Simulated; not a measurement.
# Cd2Ru2, a composed functional +U: a self-consistent calculation at fixed positions

Program: an electronic-structure code (development build), plane waves with its own PAW datasets. The cell is a known structure type with other elements put in, then strained and with its atoms displaced. It was generated, and needn't be a real material.

## Input

Lengths are in Å, energies in eV and positions fractional. Keys for the starting density, mixing and convergence are left out.

```yaml
crystal:
  lattice:
    - [3.739173, 0.015931, -0.007327]
    - [-1.85579, 3.415394, 0.00129]
    - [-0.010214, -0.003821, 5.381034]
  atoms:
    - { symbol: Cd, position: [0.348568, 0.622404, 0.274088] }
    - { symbol: Cd, position: [0.551854, 0.252213, 0.746896] }
    - { symbol: Ru, position: [0.980672, 0.988668, 0.994794] }
    - { symbol: Ru, position: [0.983567, 0.959259, 0.499095] }
kpoints:
  mp_grid: { grid: [6, 5, 4], shift: [0.0, 0.5, 0.0] }
magnetization:
  spin_polarized: false
scf:
  occupations: { method: fermi_dirac, width: 0.0545 }
  lower_state_search: "off"
hamiltonian:
  pseudopotentials: { kind: paw }
  xc: { exchange: { b88: 0.88, rpbe: 0.12 }, correlation: pbe }
  hubbard:
    projectors: all-electron-ortho-atomic
    sites: [{ species: Ru, l: d, u_eff: 1.26 }]
basis:
  ecutwfc: 420
```

## Result

- Free energy: -28324.0385 eV per cell, -7081.0096 eV per atom (its zero depends on the PAW datasets)
- Energy extrapolated to zero smearing: -28324.0152 eV per cell
- Valence electrons: 72
- k-points at the start of the run: 62
- Spin: not polarised

Electrons near each atom are the smooth valence density's integral over a sphere (radii in Å: Cd 1.40, Ru 1.40). The spheres may overlap, only waves up to 11 Å⁻¹ are summed, and the values aren't ionic charges.

| Atom | Electrons |
|---|---|
| Cd 1 | 19.19 |
| Cd 2 | 19.36 |
| Ru 3 | 15.33 |
| Ru 4 | 15.50 |

Eigenvalues of the Hubbard occupation matrices (for one spin):

- Ru 3 4d: 0.70 0.72 0.76 0.87 0.89
- Ru 4 4d: 0.71 0.73 0.76 0.86 0.90

Long-wave Fourier components of the smooth valence density, as its integral over the cell times exp(-iG·r), in electrons:

| h k l | d, Å | Re | Im |
|---|---|---|---|
| 0 0 1 | 5.381 | -2.97 | 0.56 |
| 0 1 0 | 3.423 | 10.5 | -0.96 |
| 1 0 0 | 3.293 | -0.97 | -4.73 |
| 1 -1 0 | 3.270 | 14.2 | -0.53 |
| 0 1 -1 | 2.890 | -20.4 | -12.2 |
| 0 1 1 | 2.886 | 23.7 | 6.55 |
| 1 0 -1 | 2.814 | 15.7 | 6.19 |
| 1 0 1 | 2.804 | -13.0 | -2.86 |
| 1 -1 -1 | 2.798 | -24.2 | 1.94 |
| 1 -1 1 | 2.791 | 25.0 | -1.62 |
| 0 0 2 | 2.691 | -6.78 | 3.90 |
| 0 1 -2 | 2.117 | 21.9 | 6.97 |
| 0 1 2 | 2.114 | 16.9 | 3.74 |
| 1 0 -2 | 2.088 | 24.5 | 6.66 |

This state isn't known to be the ground state.
